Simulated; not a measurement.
# Ge2Tb2Co2, PBE: a self-consistent calculation at fixed positions

Program: an electronic-structure code (development build), plane waves with its own PAW datasets. The cell is a known structure type with other elements put in, then strained and with its atoms displaced. It was generated, and needn't be a real material.

## Input

Lengths are in Å, energies in eV and positions fractional. Keys for the starting density, mixing and convergence are left out.

```yaml
crystal:
  lattice:
    - [4.171382, 0.120831, 0.004824]
    - [0.120831, 4.276142, -0.027799]
    - [0.007906, -0.04556, 6.814824]
  atoms:
    - { symbol: Ge, position: [0.011351, 0.485807, 0.83553] }
    - { symbol: Ge, position: [0.501752, 0.992923, 0.190096] }
    - { symbol: Tb, position: [0.000201, 0.482226, 0.301949] }
    - { symbol: Tb, position: [0.507283, 0.989404, 0.673893] }
    - { symbol: Co, position: [0.984224, 0.989936, 0.990114] }
    - { symbol: Co, position: [0.489443, 0.477501, 0.984773] }
kpoints:
  mp_grid: { grid: [4, 4, 3], shift: [0.0, 0.5, 0.0] }
magnetization:
  spin_polarized: false
scf:
  occupations: { method: fermi_dirac }
  lower_state_search: "off"
hamiltonian:
  pseudopotentials: { kind: paw }
  xc: pbe
basis:
  ecutwfc: 420
```

## Result

- Free energy: -38722.7380 eV per cell, -6453.7897 eV per atom (its zero depends on the PAW datasets)
- Energy extrapolated to zero smearing: -38721.8354 eV per cell
- Valence electrons: 100
- k-points at the start of the run: 24
- Spin: not polarised

Electrons near each atom are the smooth valence density's integral over a sphere (radii in Å: Ge 1.40, Tb 1.40, Co 1.39). The spheres may overlap, only waves up to 11 Å⁻¹ are summed, and the values aren't ionic charges.

| Atom | Electrons |
|---|---|
| Ge 1 | 13.28 |
| Ge 2 | 13.10 |
| Tb 3 | 16.88 |
| Tb 4 | 16.85 |
| Co 5 | 16.77 |
| Co 6 | 16.82 |

Long-wave Fourier components of the smooth valence density, as its integral over the cell times exp(-iG·r), in electrons:

| h k l | d, Å | Re | Im |
|---|---|---|---|
| 0 0 1 | 6.814 | 30.0 | 0.59 |
| 0 1 0 | 4.271 | 0.22 | -2.31 |
| 1 0 0 | 4.166 | -0.07 | 0.42 |
| 0 1 -1 | 3.640 | -2.47 | -5.97 |
| 0 1 1 | 3.597 | -4.02 | 3.29 |
| 1 0 1 | 3.559 | 3.56 | -5.69 |
| 1 0 -1 | 3.550 | 3.14 | 5.35 |
| 0 0 2 | 3.407 | -3.80 | 3.59 |
| 1 1 0 | 3.071 | -18.1 | 2.68 |
| 1 -1 0 | 2.900 | -16.6 | 4.12 |
| 1 1 -1 | 2.808 | 25.8 | 1.66 |
| 1 1 1 | 2.792 | 22.8 | 7.90 |
| 0 1 -2 | 2.681 | -2.30 | 29.6 |
| 1 -1 1 | 2.679 | 23.4 | 2.75 |

This state isn't known to be the ground state.
